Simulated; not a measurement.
# Au2Ca2Ge2, a composed functional: a self-consistent calculation at fixed positions

Program: an electronic-structure code (development build), plane waves with its own PAW datasets. The cell is a known structure type with other elements put in, at an estimated volume. It was generated, and needn't be a real material.

## Input

Lengths are in Å, energies in eV and positions fractional. Keys for the starting density, mixing and convergence are left out.

```yaml
crystal:
  lattice:
    - [2.218017, 3.841715, 0.0]
    - [-2.218017, 3.841715, 0.0]
    - [0.0, 0.0, 7.501579]
  atoms:
    - { symbol: Au, position: [0.3333, 0.3334, 0.25] }
    - { symbol: Au, position: [0.6666, 0.6667, 0.75] }
    - { symbol: Ca, position: [0.0, 0.0, 0.0] }
    - { symbol: Ca, position: [0.0, 0.0, 0.5] }
    - { symbol: Ge, position: [0.3333, 0.3334, 0.75] }
    - { symbol: Ge, position: [0.6666, 0.6667, 0.25] }
kpoints:
  mp_grid: { grid: [3, 3, 2], shift: [0, 0, 0] }
magnetization:
  spin_polarized: false
scf:
  occupations: { method: fermi_dirac, width: 0.0343 }
hamiltonian:
  pseudopotentials: { kind: paw }
  xc:
    exchange: pbe
    correlation: pbe
    exx: { coeff: 0.464, omega: 0.289 }
basis:
  ecutwfc: 420
```

## Result

The hybrid ran on the mesh above. Its free energy and density were then corrected to a 5×5×3 mesh, by adding the change that a PBE run showed between the two meshes.

- Free energy: -38543.3613 eV per cell, -6423.8935 eV per atom (its zero depends on the PAW datasets)
- Valence electrons: 86
- k-points at the start of the run: 8
- Spin: not polarised

Electrons near each atom are the smooth valence density's integral over a sphere (radii in Å: Au 1.40, Ca 1.40, Ge 1.40). The spheres may overlap, only waves up to 11 Å⁻¹ are summed, and the values aren't ionic charges.

| Atom | Electrons |
|---|---|
| Au 1 | 18.06 |
| Au 2 | 18.06 |
| Ca 3 | 8.46 |
| Ca 4 | 8.46 |
| Ge 5 | 12.99 |
| Ge 6 | 12.99 |

Long-wave Fourier components of the smooth valence density, as the integral over the cell of the density times exp(-iG·r), in electrons:

| h k l | d, Å | Re | Im |
|---|---|---|---|
| 0 1 0 | 3.842 | -11.7 | 0.01 |
| 1 0 0 | 3.842 | -11.7 | -0.01 |
| 1 1 0 | 3.842 | -11.7 | 0.00 |
| 0 0 2 | 3.751 | -36.2 | 0.00 |
| 0 1 1 | 3.419 | -4.65 | 0.00 |
| 0 1 -1 | 3.419 | 4.65 | 0.00 |
| 1 0 1 | 3.419 | -4.65 | 0.00 |
| 1 0 -1 | 3.419 | 4.65 | 0.00 |
| 1 1 1 | 3.419 | 4.65 | 0.00 |
| 1 1 -1 | 3.419 | -4.65 | 0.00 |
| 0 1 2 | 2.684 | 29.6 | -0.01 |
| 0 1 -2 | 2.684 | 29.6 | -0.01 |
| 1 0 2 | 2.684 | 29.6 | 0.01 |
| 1 0 -2 | 2.684 | 29.6 | 0.01 |

This state isn't known to be the ground state.
